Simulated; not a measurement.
# BiKF6Rb2, a composed functional: a self-consistent calculation at fixed positions

Program: an electronic-structure code (development build), plane waves with its own PAW datasets. The cell is a known structure type with other elements put in, then strained and with its atoms displaced. It was generated, and needn't be a real material.

## Input

Lengths are in Å, energies in eV and positions fractional. Keys for the starting density, mixing and convergence are left out.

```yaml
crystal:
  lattice:
    - [0.005333, 4.633378, 4.656278]
    - [4.635056, -0.012621, 4.674232]
    - [4.599989, 4.616265, 0.022446]
  atoms:
    - { symbol: Bi, position: [0.991372, 0.990401, 0.022293] }
    - { symbol: K, position: [0.500583, 0.508665, 0.480365] }
    - { symbol: F, position: [0.747658, 0.247067, 0.257431] }
    - { symbol: F, position: [0.243934, 0.777105, 0.22622] }
    - { symbol: F, position: [0.22399, 0.767743, 0.74483] }
    - { symbol: F, position: [0.755225, 0.247226, 0.763465] }
    - { symbol: F, position: [0.253041, 0.215612, 0.765937] }
    - { symbol: F, position: [0.746737, 0.770914, 0.24393] }
    - { symbol: Rb, position: [0.269762, 0.230964, 0.266886] }
    - { symbol: Rb, position: [0.755516, 0.732089, 0.746552] }
kpoints:
  mp_grid: { grid: [4, 4, 4], shift: [0.0, 0.0, 0.0] }
magnetization:
  spin_polarized: false
scf:
  occupations: { method: cold, width: 0.0134 }
  lower_state_search: "off"
hamiltonian:
  pseudopotentials: { kind: paw }
  xc: { exchange: { b88: 0.55, slater: 0.45 }, correlation: pbe }
basis:
  ecutwfc: 420
```

## Result

- Free energy: -24972.0939 eV per cell, -2497.2094 eV per atom (its zero depends on the PAW datasets)
- Energy extrapolated to zero smearing: -24972.0939 eV per cell
- Valence electrons: 84
- k-points at the start of the run: 36
- Spin: not polarised

Electrons near each atom are the smooth valence density's integral over a sphere (radii in Å: Bi 1.40, K 1.40, F 0.96, Rb 1.40). The spheres may overlap, only waves up to 11 Å⁻¹ are summed, and the values aren't ionic charges.

| Atom | Electrons |
|---|---|
| Bi 1 | 12.75 |
| K 2 | 8.05 |
| F 3 | 6.68 |
| F 4 | 6.70 |
| F 5 | 6.66 |
| F 6 | 6.66 |
| F 7 | 6.66 |
| F 8 | 6.69 |
| Rb 9 | 7.42 |
| Rb 10 | 7.42 |

Long-wave Fourier components of the smooth valence density, as its integral over the cell times exp(-iG·r), in electrons:

| h k l | d, Å | Re | Im |
|---|---|---|---|
| 0 1 0 | 5.375 | 8.85 | 0.98 |
| 1 1 1 | 5.356 | 7.04 | -0.77 |
| 1 0 0 | 5.348 | 4.94 | 0.79 |
| 0 0 1 | 5.321 | 5.39 | -2.32 |
| 1 1 0 | 4.654 | 18.3 | -0.57 |
| 1 0 1 | 4.631 | 18.3 | 1.61 |
| 0 1 1 | 4.615 | 18.1 | -1.04 |
| 1 2 1 | 3.291 | 12.0 | -0.48 |
| 2 1 1 | 3.284 | 11.5 | 1.56 |
| 0 1 -1 | 3.281 | 12.0 | 2.13 |
| 1 -1 0 | 3.279 | 11.7 | -4.50 |
| 1 0 -1 | 3.263 | 11.5 | -1.21 |
| 1 1 2 | 3.258 | 11.5 | -1.25 |
| 1 2 0 | 2.811 | 1.52 | 1.33 |

This state isn't known to be the ground state.
